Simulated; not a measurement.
# CuH3K, PBE: a self-consistent calculation at fixed positions

Program: an electronic-structure code (development build), plane waves with its own PAW datasets. The cell is a known structure type with other elements put in, at an estimated volume. It was generated, and needn't be a real material.

## Input

Lengths are in Å, energies in eV and positions fractional. Keys for the starting density, mixing and convergence are left out.

```yaml
crystal:
  lattice:
    - [3.87695, 0.0, 0.0]
    - [0.0, 3.87695, 0.0]
    - [0.0, 0.0, 3.87695]
  atoms:
    - { symbol: Cu, position: [0.0, 0.0, 0.0] }
    - { symbol: H, position: [0.5, 0.0, 0.0] }
    - { symbol: H, position: [0.0, 0.5, 0.0] }
    - { symbol: H, position: [0.0, 0.0, 0.5] }
    - { symbol: K, position: [0.5, 0.5, 0.5] }
kpoints:
  mp_grid: { grid: [5, 5, 5], shift: [0.5, 0.5, 0.5] }
magnetization:
  spin_polarized: false
scf:
  occupations: { method: fermi_dirac }
  lower_state_search: "off"
hamiltonian:
  pseudopotentials: { kind: paw }
  xc: pbe
basis:
  ecutwfc: 420
```

## Result

- Free energy: -8210.2768 eV per cell, -1642.0554 eV per atom (its zero depends on the PAW datasets)
- Energy extrapolated to zero smearing: -8210.2579 eV per cell
- Valence electrons: 31
- k-points at the start of the run: 10
- Spin: not polarised

Electrons near each atom are the smooth valence density's integral over a sphere (radii in Å: Cu 1.40, H 0.66, K 1.40). The spheres may overlap, only waves up to 11 Å⁻¹ are summed, and the values aren't ionic charges.

| Atom | Electrons |
|---|---|
| Cu 1 | 18.42 |
| H 2 | 0.60 |
| H 3 | 0.60 |
| H 4 | 0.60 |
| K 5 | 7.88 |

Long-wave Fourier components of the smooth valence density, as its integral over the cell times exp(-iG·r), in electrons:

| h k l | d, Å | Re | Im |
|---|---|---|---|
| 0 0 1 | 3.877 | 10.7 | 0.00 |
| 0 1 0 | 3.877 | 10.7 | 0.00 |
| 1 0 0 | 3.877 | 10.7 | 0.00 |
| 0 1 1 | 2.741 | 17.8 | 0.00 |
| 0 1 -1 | 2.741 | 17.8 | 0.00 |
| 1 0 1 | 2.741 | 17.8 | 0.00 |
| 1 0 -1 | 2.741 | 17.8 | 0.00 |
| 1 1 0 | 2.741 | 17.8 | 0.00 |
| 1 -1 0 | 2.741 | 17.8 | 0.00 |
| 1 1 1 | 2.238 | 7.20 | 0.00 |
| 1 1 -1 | 2.238 | 7.20 | 0.00 |
| 1 -1 1 | 2.238 | 7.20 | 0.00 |
| 1 -1 -1 | 2.238 | 7.20 | 0.00 |
| 0 0 2 | 1.938 | 15.1 | 0.00 |

This state isn't known to be the ground state.
